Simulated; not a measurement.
# Er2Cs2Se6Zn2, PBE: a self-consistent calculation at fixed positions

Program: an electronic-structure code (development build), plane waves with its own PAW datasets. The cell matches entry 4317674 of the Crystallography Open Database, at 0.976 times its volume per atom.

## Input

Lengths are in Å, energies in eV and positions fractional. Keys for the starting density, mixing and convergence are left out.

```yaml
crystal:
  lattice:
    - [4.083647, 0.0, 0.0]
    - [2.041823, -7.844697, 0.0]
    - [0.0, 0.0, -10.770487]
  atoms:
    - { symbol: Er, position: [0.0, 0.0, 0.0] }
    - { symbol: Er, position: [0.0, 0.0, 0.5] }
    - { symbol: Cs, position: [0.74114, 0.51772, 0.75] }
    - { symbol: Cs, position: [0.25886, 0.48228, 0.25] }
    - { symbol: Se, position: [0.38191, 0.23618, 0.94343] }
    - { symbol: Se, position: [0.61809, 0.76382, 0.44343] }
    - { symbol: Se, position: [0.61809, 0.76382, 0.05657] }
    - { symbol: Se, position: [0.38191, 0.23618, 0.55657] }
    - { symbol: Se, position: [0.05438, 0.89124, 0.75] }
    - { symbol: Se, position: [0.94562, 0.10876, 0.25] }
    - { symbol: Zn, position: [0.4595, 0.081, 0.75] }
    - { symbol: Zn, position: [0.5405, 0.919, 0.25] }
kpoints:
  mp_grid: { grid: [5, 3, 2], shift: [0.0, 0.5, 0.5] }
magnetization:
  spin_polarized: false
scf:
  occupations: { method: fermi_dirac, width: 0.0777 }
  lower_state_search: "off"
hamiltonian:
  pseudopotentials: { kind: paw }
  xc: pbe
basis:
  ecutwfc: 420
```

## Result

- Free energy: -74981.5446 eV per cell, -6248.4621 eV per atom (its zero depends on the PAW datasets)
- Energy extrapolated to zero smearing: -74981.1229 eV per cell
- Valence electrons: 182
- k-points at the start of the run: 8
- Spin: not polarised

Electrons near each atom are the smooth valence density's integral over a sphere (radii in Å: Er 1.40, Cs 1.40, Se 1.40, Zn 1.40). The spheres may overlap, only waves up to 11 Å⁻¹ are summed, and the values aren't ionic charges.

| Atom | Electrons |
|---|---|
| Er 1 | 19.99 |
| Er 2 | 19.99 |
| Cs 3 | 6.67 |
| Cs 4 | 6.67 |
| Se 5 | 15.10 |
| Se 6 | 15.10 |
| Se 7 | 15.10 |
| Se 8 | 15.10 |
| Se 9 | 15.13 |
| Se 10 | 15.13 |
| Zn 11 | 11.40 |
| Zn 12 | 11.40 |

Long-wave Fourier components of the smooth valence density, as its integral over the cell times exp(-iG·r), in electrons:

| h k l | d, Å | Re | Im |
|---|---|---|---|
| 0 1 0 | 7.845 | 74.0 | 0.00 |
| 0 1 1 | 6.341 | 10.9 | 0.00 |
| 0 1 -1 | 6.341 | -10.9 | 0.00 |
| 0 0 2 | 5.385 | 19.0 | 0.00 |
| 0 1 2 | 4.440 | 11.2 | 0.00 |
| 0 1 -2 | 4.440 | 11.2 | 0.00 |
| 1 0 0 | 3.952 | 1.15 | 0.00 |
| 1 1 0 | 3.952 | 1.15 | 0.00 |
| 0 2 0 | 3.922 | 7.59 | 0.00 |
| 1 0 1 | 3.710 | 16.1 | 0.00 |
| 1 0 -1 | 3.710 | -16.1 | 0.00 |
| 1 1 1 | 3.710 | -16.1 | 0.00 |
| 1 1 -1 | 3.710 | 16.1 | 0.00 |
| 0 2 1 | 3.686 | -3.51 | 0.00 |

This state isn't known to be the ground state.
